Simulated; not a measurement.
# O6Ga2Sc2, PBE: a self-consistent calculation at fixed positions

Program: an electronic-structure code (development build), plane waves with its own PAW datasets. The cell is a known structure type with other elements put in, at an estimated volume. It was generated, and needn't be a real material.

## Input

Lengths are in Å, energies in eV and positions fractional. Keys for the starting density, mixing and convergence are left out.

```yaml
crystal:
  lattice:
    - [5.062521, 0.0, 0.0]
    - [-2.531261, 4.384273, 0.0]
    - [-2.531261, 1.461424, 5.424329]
  atoms:
    - { symbol: O, position: [0.96038, 0.75, 0.75] }
    - { symbol: O, position: [0.25, 0.46038, 0.75] }
    - { symbol: O, position: [0.53962, 0.03962, 0.75] }
    - { symbol: O, position: [0.03962, 0.25, 0.25] }
    - { symbol: O, position: [0.75, 0.53962, 0.25] }
    - { symbol: O, position: [0.46038, 0.96038, 0.25] }
    - { symbol: Ga, position: [0.25, 0.75, 0.75] }
    - { symbol: Ga, position: [0.75, 0.25, 0.25] }
    - { symbol: Sc, position: [0.0, 0.0, 0.0] }
    - { symbol: Sc, position: [0.5, 0.5, 0.5] }
kpoints:
  mp_grid: { grid: [4, 4, 4], shift: [0.0, 0.0, 0.5] }
magnetization:
  spin_polarized: false
scf:
  occupations: { method: fermi_dirac }
  lower_state_search: "off"
hamiltonian:
  pseudopotentials: { kind: paw }
  xc: pbe
basis:
  ecutwfc: 420
```

## Result

- Free energy: -15236.9547 eV per cell, -1523.6955 eV per atom (its zero depends on the PAW datasets)
- Energy extrapolated to zero smearing: -15236.9547 eV per cell
- Valence electrons: 84
- k-points at the start of the run: 10
- Spin: not polarised

Electrons near each atom are the smooth valence density's integral over a sphere (radii in Å: O 0.95, Ga 1.40, Sc 1.40). The spheres may overlap, only waves up to 11 Å⁻¹ are summed, and the values aren't ionic charges.

| Atom | Electrons |
|---|---|
| O 1 | 6.05 |
| O 2 | 6.05 |
| O 3 | 6.05 |
| O 4 | 6.05 |
| O 5 | 6.05 |
| O 6 | 6.05 |
| Ga 7 | 17.53 |
| Ga 8 | 17.53 |
| Sc 9 | 9.50 |
| Sc 10 | 9.50 |

Long-wave Fourier components of the smooth valence density, as its integral over the cell times exp(-iG·r), in electrons:

| h k l | d, Å | Re | Im |
|---|---|---|---|
| 1 0 -1 | 3.860 | -10.5 | 0.00 |
| 1 -1 0 | 3.860 | -10.5 | 0.00 |
| 0 1 1 | 3.860 | -10.5 | 0.00 |
| 1 -1 -2 | 2.982 | 34.8 | 0.00 |
| 1 0 1 | 2.982 | 34.8 | 0.00 |
| 0 1 -1 | 2.982 | 34.8 | 0.00 |
| 0 0 2 | 2.712 | -31.4 | 0.00 |
| 2 -1 -1 | 2.531 | 16.0 | 0.00 |
| 1 1 0 | 2.531 | 16.0 | 0.00 |
| 1 -2 -1 | 2.531 | 16.0 | 0.00 |
| 1 -2 -2 | 2.294 | 17.7 | 0.00 |
| 2 -1 0 | 2.294 | 17.7 | 0.00 |
| 2 -1 -2 | 2.294 | -17.7 | 0.00 |
| 1 -2 0 | 2.294 | -17.7 | 0.00 |

This state isn't known to be the ground state.
